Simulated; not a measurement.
# Ag8Yb4, r2SCAN: a self-consistent calculation at fixed positions

Program: an electronic-structure code (development build), plane waves with its own PAW datasets. The cell matches entry 1509726 of the Crystallography Open Database, at 0.971 times its volume per atom.

## Input

Lengths are in Å, energies in eV and positions fractional. Keys for the starting density, mixing and convergence are left out.

```yaml
crystal:
  lattice:
    - [-4.62479505, 7.13273894, 8.09710425]
    - [2.31239753, -3.56636947, 4.04855213]
    - [2.31239753, 3.56636947, -4.04855213]
  atoms:
    - { symbol: Ag, position: [0.115, 0.17, 0.06] }
    - { symbol: Ag, position: [0.615, 0.17, 0.06] }
    - { symbol: Ag, position: [0.305, 0.17, 0.44] }
    - { symbol: Ag, position: [0.805, 0.17, 0.44] }
    - { symbol: Ag, position: [0.385, 0.83, 0.94] }
    - { symbol: Ag, position: [0.885, 0.83, 0.94] }
    - { symbol: Ag, position: [0.195, 0.83, 0.56] }
    - { symbol: Ag, position: [0.695, 0.83, 0.56] }
    - { symbol: Yb, position: [0.445, 0.64, 0.25] }
    - { symbol: Yb, position: [0.945, 0.64, 0.25] }
    - { symbol: Yb, position: [0.055, 0.36, 0.75] }
    - { symbol: Yb, position: [0.555, 0.36, 0.75] }
kpoints:
  mp_grid: { grid: [2, 5, 5], shift: [0.0, 0.5, 0.5] }
magnetization:
  spin_polarized: true
scf:
  occupations: { method: methfessel_paxton, width: 0.2396 }
hamiltonian:
  pseudopotentials: { kind: paw }
  xc: r2scan
basis:
  ecutwfc: 500
```

## Result

- Free energy: -116052.8815 eV per cell, -9671.0735 eV per atom (its zero depends on the PAW datasets)
- Energy extrapolated to zero smearing: -116052.9322 eV per cell
- Valence electrons: 248
- k-points at the start of the run: 26
- Spin: collinear

Electrons near each atom are the smooth valence density's integral over a sphere (radii in Å: Ag 1.40, Yb 1.40). The spheres may overlap, only waves up to 11 Å⁻¹ are summed, and the values aren't ionic charges. The spin moments are the program's own, from other spheres that don't overlap.

| Atom | Electrons | Spin moment, μB |
|---|---|---|
| Ag 1 | 18.22 | 0.00 |
| Ag 2 | 18.22 | 0.00 |
| Ag 3 | 18.22 | 0.00 |
| Ag 4 | 18.22 | 0.00 |
| Ag 5 | 18.22 | 0.00 |
| Ag 6 | 18.22 | 0.00 |
| Ag 7 | 18.22 | 0.00 |
| Ag 8 | 18.22 | 0.00 |
| Yb 9 | 22.17 | 0.17 |
| Yb 10 | 22.17 | 0.17 |
| Yb 11 | 22.17 | 0.17 |
| Yb 12 | 22.17 | 0.17 |

Long-wave Fourier components of the smooth valence density, as its integral over the cell times exp(-iG·r), in electrons:

| h k l | d, Å | Re | Im |
|---|---|---|---|
| 0 1 -1 | 5.352 | -21.5 | 0.00 |
| 2 0 0 | 5.352 | 21.5 | 0.00 |
| 2 1 -1 | 4.049 | -79.0 | 0.00 |
| 2 0 -1 | 4.016 | 9.53 | 0.00 |
| 0 1 0 | 4.016 | 9.55 | 0.00 |
| 2 -1 1 | 3.566 | 10.7 | 0.00 |
| 2 1 -2 | 2.801 | 91.4 | 0.00 |
| 0 2 -1 | 2.801 | 91.4 | 0.00 |
| 4 0 -1 | 2.801 | -91.4 | 0.00 |
| 2 1 0 | 2.801 | -91.4 | 0.00 |
| 0 2 -2 | 2.676 | -24.6 | 0.00 |
| 4 0 0 | 2.676 | -24.6 | 0.00 |
| 0 1 -2 | 2.667 | 71.2 | 0.00 |
| 2 -2 1 | 2.667 | 71.2 | 0.00 |

This state isn't known to be the ground state.
